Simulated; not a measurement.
# EuSnAu2, PBE: a self-consistent calculation at fixed positions

Program: an electronic-structure code (development build), plane waves with its own PAW datasets. The cell is a known structure type with other elements put in, then strained and with its atoms displaced. It was generated, and needn't be a real material.

## Input

Lengths are in Å, energies in eV and positions fractional. Keys for the starting density, mixing and convergence are left out.

```yaml
crystal:
  lattice:
    - [-0.018716, 3.569027, 3.564408]
    - [3.566307, 0.062694, 3.482998]
    - [3.646502, 3.567812, -0.017502]
  atoms:
    - { symbol: Eu, position: [0.501513, 0.474526, 0.489672] }
    - { symbol: Sn, position: [0.975028, 0.006892, 0.011673] }
    - { symbol: Au, position: [0.244544, 0.260278, 0.245549] }
    - { symbol: Au, position: [0.748056, 0.752878, 0.757802] }
kpoints:
  mp_grid: { grid: [4, 5, 4], shift: [0.5, 0.5, 0.5] }
magnetization:
  spin_polarized: true
scf:
  occupations: { method: gaussian, width: 0.0368 }
hamiltonian:
  pseudopotentials: { kind: paw }
  xc: pbe
basis:
  ecutwfc: 420
```

## Result

- Free energy: -41091.7415 eV per cell, -10272.9354 eV per atom (its zero depends on the PAW datasets)
- Energy extrapolated to zero smearing: -41091.7404 eV per cell
- Valence electrons: 69
- k-points at the start of the run: 40
- Spin: collinear
- Total spin moment of the cell: about 6.9 μB

Electrons near each atom are the smooth valence density's integral over a sphere (radii in Å: Eu 1.40, Sn 1.40, Au 1.40). The spheres may overlap, only waves up to 11 Å⁻¹ are summed, and the values aren't ionic charges. The spin moments are the program's own, from other spheres that don't overlap.

| Atom | Electrons | Spin moment, μB |
|---|---|---|
| Eu 1 | 14.86 | 6.61 |
| Sn 2 | 12.17 | 0.01 |
| Au 3 | 17.85 | 0.00 |
| Au 4 | 17.86 | 0.00 |

Long-wave Fourier components of the smooth valence density, as its integral over the cell times exp(-iG·r), in electrons:

| h k l | d, Å | Re | Im |
|---|---|---|---|
| 1 0 0 | 4.151 | -1.82 | 1.72 |
| 0 0 1 | 4.147 | -0.89 | -1.56 |
| 1 1 1 | 4.122 | -2.49 | -2.18 |
| 0 1 0 | 4.026 | -2.48 | -2.33 |
| 0 1 1 | 3.614 | -6.75 | 2.84 |
| 1 0 1 | 3.536 | -6.40 | 1.05 |
| 1 1 0 | 3.531 | -6.55 | 3.20 |
| 1 0 -1 | 2.562 | 35.0 | 1.64 |
| 1 1 2 | 2.550 | 34.7 | 1.26 |
| 2 1 1 | 2.522 | 34.3 | 2.88 |
| 1 -1 0 | 2.506 | 34.0 | 1.25 |
| 1 2 1 | 2.491 | 33.5 | 1.55 |
| 0 1 -1 | 2.476 | 33.8 | 0.36 |
| 0 1 2 | 2.194 | -1.70 | -3.03 |

This state isn't known to be the ground state.
